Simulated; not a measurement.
# V2Cr4O8, PBEsol: a self-consistent calculation at fixed positions

Program: an electronic-structure code (development build), plane waves with its own PAW datasets. The cell is a known structure type with other elements put in, at an estimated volume. It was generated, and needn't be a real material.

## Input

Lengths are in Å, energies in eV and positions fractional. Keys for the starting density, mixing and convergence are left out.

```yaml
crystal:
  lattice:
    - [0.0, 4.14397167, 4.14397167]
    - [4.14397167, 0.0, 4.14397167]
    - [4.14397167, 4.14397167, 0.0]
  atoms:
    - { symbol: V, position: [0.125, 0.125, 0.125] }
    - { symbol: V, position: [0.875, 0.875, 0.875] }
    - { symbol: Cr, position: [0.5, 0.5, 0.5] }
    - { symbol: Cr, position: [0.0, 0.5, 0.5] }
    - { symbol: Cr, position: [0.5, 0.5, 0.0] }
    - { symbol: Cr, position: [0.5, 0.0, 0.5] }
    - { symbol: O, position: [0.2607, 0.2607, 0.2607] }
    - { symbol: O, position: [0.2821, 0.7393, 0.7393] }
    - { symbol: O, position: [0.2607, 0.2607, 0.7179] }
    - { symbol: O, position: [0.7393, 0.2821, 0.7393] }
    - { symbol: O, position: [0.7179, 0.2607, 0.2607] }
    - { symbol: O, position: [0.7393, 0.7393, 0.7393] }
    - { symbol: O, position: [0.2607, 0.7179, 0.2607] }
    - { symbol: O, position: [0.7393, 0.7393, 0.2821] }
kpoints:
  mp_grid: { grid: [4, 4, 4], shift: [0.0, 0.0, 0.0] }
magnetization:
  spin_polarized: false
scf:
  occupations: { method: fermi_dirac }
  lower_state_search: "off"
hamiltonian:
  pseudopotentials: { kind: paw }
  xc: pbesol
basis:
  ecutwfc: 420
```

## Result

- Free energy: -23655.8743 eV per cell, -1689.7053 eV per atom (its zero depends on the PAW datasets)
- Energy extrapolated to zero smearing: -23655.5070 eV per cell
- Valence electrons: 130
- k-points at the start of the run: 8
- Spin: not polarised

Electrons near each atom are the smooth valence density's integral over a sphere (radii in Å: V 1.40, Cr 1.40, O 0.95). The spheres may overlap, only waves up to 11 Å⁻¹ are summed, and the values aren't ionic charges.

| Atom | Electrons |
|---|---|
| V 1 | 12.71 |
| V 2 | 12.71 |
| Cr 3 | 14.28 |
| Cr 4 | 14.28 |
| Cr 5 | 14.28 |
| Cr 6 | 14.28 |
| O 7 | 5.74 |
| O 8 | 5.74 |
| O 9 | 5.74 |
| O 10 | 5.74 |
| O 11 | 5.74 |
| O 12 | 5.74 |
| O 13 | 5.74 |
| O 14 | 5.74 |

Long-wave Fourier components of the smooth valence density, as its integral over the cell times exp(-iG·r), in electrons:

| h k l | d, Å | Re | Im |
|---|---|---|---|
| 0 0 1 | 4.785 | -12.7 | 0.00 |
| 0 1 0 | 4.785 | -12.7 | 0.00 |
| 1 0 0 | 4.785 | -12.7 | 0.00 |
| 1 1 1 | 4.785 | 12.7 | 0.00 |
| 0 1 -1 | 2.930 | 16.9 | 0.00 |
| 1 0 -1 | 2.930 | 16.9 | 0.00 |
| 1 1 2 | 2.930 | -16.9 | 0.00 |
| 1 2 1 | 2.930 | -16.9 | 0.00 |
| 1 -1 0 | 2.930 | 16.9 | 0.00 |
| 2 1 1 | 2.930 | -16.9 | 0.00 |
| 0 1 2 | 2.499 | -25.6 | 0.00 |
| 0 2 1 | 2.499 | -25.6 | 0.00 |
| 1 0 2 | 2.499 | -25.6 | 0.00 |
| 1 2 2 | 2.499 | -25.6 | 0.00 |

This state isn't known to be the ground state.
